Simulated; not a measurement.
# B4Ba2, a composed functional: a self-consistent calculation at fixed positions

Program: an electronic-structure code (development build), plane waves with its own PAW datasets. The cell is a known structure type with other elements put in, at an estimated volume. It was generated, and needn't be a real material.

## Input

Lengths are in Å, energies in eV and positions fractional. Keys for the starting density, mixing and convergence are left out.

```yaml
crystal:
  lattice:
    - [0.0, 4.232302, 0.0]
    - [4.232302, 0.0, 0.0]
    - [2.116151, 2.116151, -6.539257]
  atoms:
    - { symbol: B, position: [0.41678, 0.41678, 0.16644] }
    - { symbol: B, position: [0.16678, 0.66678, 0.66644] }
    - { symbol: B, position: [0.33322, 0.83322, 0.33356] }
    - { symbol: B, position: [0.58322, 0.58322, 0.83356] }
    - { symbol: Ba, position: [0.0, 0.0, 0.0] }
    - { symbol: Ba, position: [0.75, 0.25, 0.5] }
kpoints:
  mp_grid: { grid: [3, 3, 2], shift: [0, 0, 0] }
magnetization:
  spin_polarized: false
scf:
  occupations: { method: gaussian, width: 0.1912 }
hamiltonian:
  pseudopotentials: { kind: paw }
  xc: { exchange: pbe, correlation: pbe, exx: { coeff: 0.297 } }
basis:
  ecutwfc: 420
```

## Result

The hybrid ran on the mesh above. Its free energy and density were then corrected to a 5×5×3 mesh, by adding the change that a PBE run showed between the two meshes.

- Free energy: -12525.4012 eV per cell, -2087.5669 eV per atom (its zero depends on the PAW datasets)
- Valence electrons: 32
- k-points at the start of the run: 8
- Spin: not polarised

Electrons near each atom are the smooth valence density's integral over a sphere (radii in Å: B 1.15, Ba 1.40). The spheres may overlap, only waves up to 11 Å⁻¹ are summed, and the values aren't ionic charges.

| Atom | Electrons |
|---|---|
| B 1 | 2.28 |
| B 2 | 2.28 |
| B 3 | 2.28 |
| B 4 | 2.28 |
| Ba 5 | 7.43 |
| Ba 6 | 7.43 |

Long-wave Fourier components of the smooth valence density, as its integral over the cell times exp(-iG·r), in electrons:

| h k l | d, Å | Re | Im |
|---|---|---|---|
| 0 1 0 | 4.027 | 1.92 | -1.92 |
| 0 1 1 | 4.027 | 1.93 | 1.93 |
| 1 0 0 | 4.027 | 1.92 | 1.92 |
| 1 0 1 | 4.027 | 1.93 | -1.93 |
| 0 0 2 | 3.270 | 4.87 | 0.00 |
| 0 1 2 | 3.037 | 3.55 | -3.55 |
| 0 1 -1 | 3.037 | 3.53 | 3.53 |
| 1 0 2 | 3.037 | 3.55 | 3.55 |
| 1 0 -1 | 3.037 | 3.53 | -3.53 |
| 1 1 0 | 2.721 | 7.76 | 0.00 |
| 1 1 2 | 2.721 | 7.76 | 0.00 |
| 1 -1 1 | 2.721 | 7.76 | 0.00 |
| 1 -1 -1 | 2.721 | 7.76 | 0.00 |
| 0 1 3 | 2.225 | 2.48 | 2.48 |

This state isn't known to be the ground state.
